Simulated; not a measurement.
# F6AgSn, a composed functional: a self-consistent calculation at fixed positions

Program: an electronic-structure code (development build), plane waves with its own PAW datasets. The cell is strained, with displaced atoms. It was generated, and needn't be a real material.

## Input

Lengths are in Å, energies in eV and positions fractional. Keys for the starting density, mixing and convergence are left out.

```yaml
crystal:
  lattice:
    - [5.126653, 0.038392, -0.005447]
    - [-2.457494, 4.508923, -0.019271]
    - [0.042384, -2.723004, 4.837354]
  atoms:
    - { symbol: F, position: [0.269232, 0.874246, 0.73069] }
    - { symbol: F, position: [0.747666, 0.173716, 0.304277] }
    - { symbol: F, position: [0.555044, 0.466653, 0.723084] }
    - { symbol: F, position: [0.43448, 0.554556, 0.308266] }
    - { symbol: F, position: [0.866796, 0.136578, 0.74282] }
    - { symbol: F, position: [0.09393, 0.836407, 0.257682] }
    - { symbol: Ag, position: [0.98758, 0.994954, 0.998025] }
    - { symbol: Sn, position: [0.484165, 0.977096, 0.506017] }
kpoints:
  mp_grid: { grid: [4, 5, 4], shift: [0.0, 0.5, 0.0] }
magnetization:
  spin_polarized: false
scf:
  occupations: { method: fermi_dirac, width: 0.1467 }
  lower_state_search: "off"
hamiltonian:
  pseudopotentials: { kind: paw }
  xc: { exchange: { rpbe: 0.53, b88: 0.47 }, correlation: pbesol }
total_charge: -1
basis:
  ecutwfc: 420
```

## Result

- Free energy: -18522.1929 eV per cell, -2315.2741 eV per atom (its zero depends on the PAW datasets)
- Energy extrapolated to zero smearing: -18522.1916 eV per cell
- Valence electrons: 76
- k-points at the start of the run: 42
- Spin: not polarised

Electrons near each atom are the smooth valence density's integral over a sphere (radii in Å: F 0.96, Ag 1.40, Sn 1.40). The spheres may overlap, only waves up to 11 Å⁻¹ are summed, and the values aren't ionic charges.

| Atom | Electrons |
|---|---|
| F 1 | 6.90 |
| F 2 | 6.78 |
| F 3 | 6.73 |
| F 4 | 6.82 |
| F 5 | 6.81 |
| F 6 | 6.76 |
| Ag 7 | 18.26 |
| Sn 8 | 13.62 |

Long-wave Fourier components of the smooth valence density, as its integral over the cell times exp(-iG·r), in electrons:

| h k l | d, Å | Re | Im |
|---|---|---|---|
| 0 0 1 | 4.824 | -1.62 | 1.26 |
| 1 0 0 | 4.368 | 2.16 | 1.07 |
| 0 1 -1 | 4.247 | 3.01 | -2.69 |
| 1 -1 0 | 4.222 | 3.58 | 1.04 |
| 0 1 0 | 3.934 | 26.8 | 2.12 |
| 1 0 -1 | 3.753 | 26.8 | 3.48 |
| 1 -1 1 | 3.745 | 25.0 | -0.42 |
| 1 0 1 | 2.890 | 22.1 | -0.97 |
| 1 -1 -1 | 2.808 | 18.7 | -1.59 |
| 0 1 -2 | 2.750 | 14.8 | 1.92 |
| 1 1 -1 | 2.632 | 3.87 | 3.08 |
| 1 -2 1 | 2.564 | 5.80 | -1.68 |
| 2 -1 0 | 2.562 | 1.34 | -0.27 |
| 0 1 1 | 2.502 | 8.07 | 1.87 |

This state isn't known to be the ground state.
